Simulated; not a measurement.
# Cr2Cl4, PBE: a self-consistent calculation at fixed positions

Program: an electronic-structure code (development build), plane waves with its own PAW datasets. The cell is a known structure type with other elements put in, at an estimated volume. It was generated, and needn't be a real material.

## Input

Lengths are in Å, energies in eV and positions fractional. Keys for the starting density, mixing and convergence are left out.

```yaml
crystal:
  lattice:
    - [5.85170368, 0.0, 0.0]
    - [0.0, 5.85170368, 0.0]
    - [0.0, 0.0, 3.84662722]
  atoms:
    - { symbol: Cr, position: [0.0, 0.0, 0.0], spin: 4.0 }
    - { symbol: Cr, position: [0.5, 0.5, 0.5], spin: 4.0 }
    - { symbol: Cl, position: [0.304, 0.304, 0.0] }
    - { symbol: Cl, position: [0.696, 0.696, 0.0] }
    - { symbol: Cl, position: [0.804, 0.196, 0.5] }
    - { symbol: Cl, position: [0.196, 0.804, 0.5] }
kpoints:
  mp_grid: { grid: [3, 3, 5], shift: [0.0, 0.0, 0.5] }
magnetization:
  spin_polarized: true
scf:
  occupations: { method: fermi_dirac, width: 0.088 }
hamiltonian:
  pseudopotentials: { kind: paw }
  xc: pbe
basis:
  ecutwfc: 420
```

## Result

- Free energy: -11078.9221 eV per cell, -1846.4870 eV per atom (its zero depends on the PAW datasets)
- Energy extrapolated to zero smearing: -11078.8832 eV per cell
- Valence electrons: 56
- k-points at the start of the run: 9
- Spin: collinear
- Total spin moment of the cell: about 8.0 μB

Electrons near each atom are the smooth valence density's integral over a sphere (radii in Å: Cr 1.40, Cl 1.28). The spheres may overlap, only waves up to 11 Å⁻¹ are summed, and the values aren't ionic charges. The spin moments are the program's own, from other spheres that don't overlap.

| Atom | Electrons | Spin moment, μB |
|---|---|---|
| Cr 1 | 12.96 | 3.52 |
| Cr 2 | 12.96 | 3.52 |
| Cl 3 | 6.26 | 0.00 |
| Cl 4 | 6.26 | 0.00 |
| Cl 5 | 6.26 | 0.00 |
| Cl 6 | 6.26 | 0.00 |

Long-wave Fourier components of the smooth valence density, as the integral over the cell of the density times exp(-iG·r), in electrons:

| h k l | d, Å | Re | Im |
|---|---|---|---|
| 1 1 0 | 4.138 | 24.0 | 0.00 |
| 1 -1 0 | 4.138 | 24.0 | 0.00 |
| 0 1 1 | 3.214 | 14.3 | 0.00 |
| 0 1 -1 | 3.214 | 14.3 | 0.00 |
| 1 0 1 | 3.214 | 14.3 | 0.00 |
| 1 0 -1 | 3.214 | 14.3 | 0.00 |
| 0 2 0 | 2.926 | 8.01 | 0.00 |
| 2 0 0 | 2.926 | 8.01 | 0.00 |
| 1 1 1 | 2.817 | -11.4 | 0.00 |
| 1 1 -1 | 2.817 | -11.4 | 0.00 |
| 1 -1 1 | 2.817 | 11.4 | 0.00 |
| 1 -1 -1 | 2.817 | 11.4 | 0.00 |
| 1 2 0 | 2.617 | 6.66 | 0.00 |
| 1 -2 0 | 2.617 | -6.66 | 0.00 |

This state isn't known to be the ground state.
